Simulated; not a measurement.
# Br6TeCs2, a composed functional: a self-consistent calculation at fixed positions

Program: an electronic-structure code (development build), plane waves with its own PAW datasets. The cell is a known structure type with other elements put in, at an estimated volume, with no exact symmetry. It was generated, and needn't be a real material. It carries a charge of -2 e.

## Input

Lengths are in Å, energies in eV and positions fractional. Keys for the starting density, mixing and convergence are left out.

```yaml
crystal:
  lattice:
    - [0.14263875, 5.52563389, 5.42180016]
    - [5.57496652, 0.10611029, 5.45832862]
    - [5.64153602, 5.62873184, 0.03954079]
  atoms:
    - { symbol: Br, position: [0.762872, 0.263925, 0.206819] }
    - { symbol: Br, position: [0.226543, 0.77924, 0.221327] }
    - { symbol: Br, position: [0.27577, 0.720927, 0.772591] }
    - { symbol: Br, position: [0.756071, 0.238997, 0.754197] }
    - { symbol: Br, position: [0.234821, 0.224566, 0.763947] }
    - { symbol: Br, position: [0.755387, 0.760191, 0.242591] }
    - { symbol: Te, position: [0.033146, 0.009957, 0.972579] }
    - { symbol: Cs, position: [0.232987, 0.275503, 0.243478] }
    - { symbol: Cs, position: [0.746463, 0.738851, 0.762708] }
kpoints:
  mp_grid: { grid: [3, 3, 3], shift: [0.0, 0.0, 0.5] }
magnetization:
  spin_polarized: false
scf:
  occupations: { method: methfessel_paxton, width: 0.2265 }
  lower_state_search: "off"
hamiltonian:
  pseudopotentials: { kind: paw }
  xc: { exchange: { pbe: 0.55, b88: 0.45 }, correlation: pbe }
total_charge: -2
basis:
  ecutwfc: 420
```

## Result

- Free energy: -35078.4016 eV per cell, -3897.6002 eV per atom (its zero depends on the PAW datasets)
- Energy extrapolated to zero smearing: -35078.4038 eV per cell
- Valence electrons: 78
- k-points at the start of the run: 14
- Spin: not polarised

Electrons near each atom are the smooth valence density's integral over a sphere (radii in Å: Br 1.40, Te 1.40, Cs 1.40). The spheres may overlap, only waves up to 11 Å⁻¹ are summed, and the values aren't ionic charges.

| Atom | Electrons |
|---|---|
| Br 1 | 6.19 |
| Br 2 | 6.25 |
| Br 3 | 6.18 |
| Br 4 | 6.15 |
| Br 5 | 6.37 |
| Br 6 | 6.14 |
| Te 7 | 14.52 |
| Cs 8 | 6.72 |
| Cs 9 | 6.72 |

Long-wave Fourier components of the smooth valence density, as the integral over the cell of the density times exp(-iG·r), in electrons:

| h k l | d, Å | Re | Im |
|---|---|---|---|
| 1 1 1 | 6.452 | 17.3 | -1.02 |
| 0 0 1 | 6.390 | 18.8 | 2.51 |
| 0 1 0 | 6.291 | 13.3 | -0.81 |
| 1 0 0 | 6.235 | 15.3 | -2.44 |
| 0 1 1 | 5.534 | 11.9 | 1.55 |
| 1 0 1 | 5.521 | 12.2 | -2.92 |
| 1 1 0 | 5.420 | 11.9 | -5.41 |
| 1 1 2 | 3.985 | 12.6 | -0.73 |
| 1 2 1 | 3.899 | 11.9 | -3.22 |
| 2 1 1 | 3.868 | 11.6 | -5.65 |
| 0 1 -1 | 3.867 | 11.5 | -2.47 |
| 1 0 -1 | 3.845 | 11.2 | -2.50 |
| 1 -1 0 | 3.837 | 11.9 | -0.30 |
| 1 2 2 | 3.378 | 9.85 | 0.24 |

This state isn't known to be the ground state.
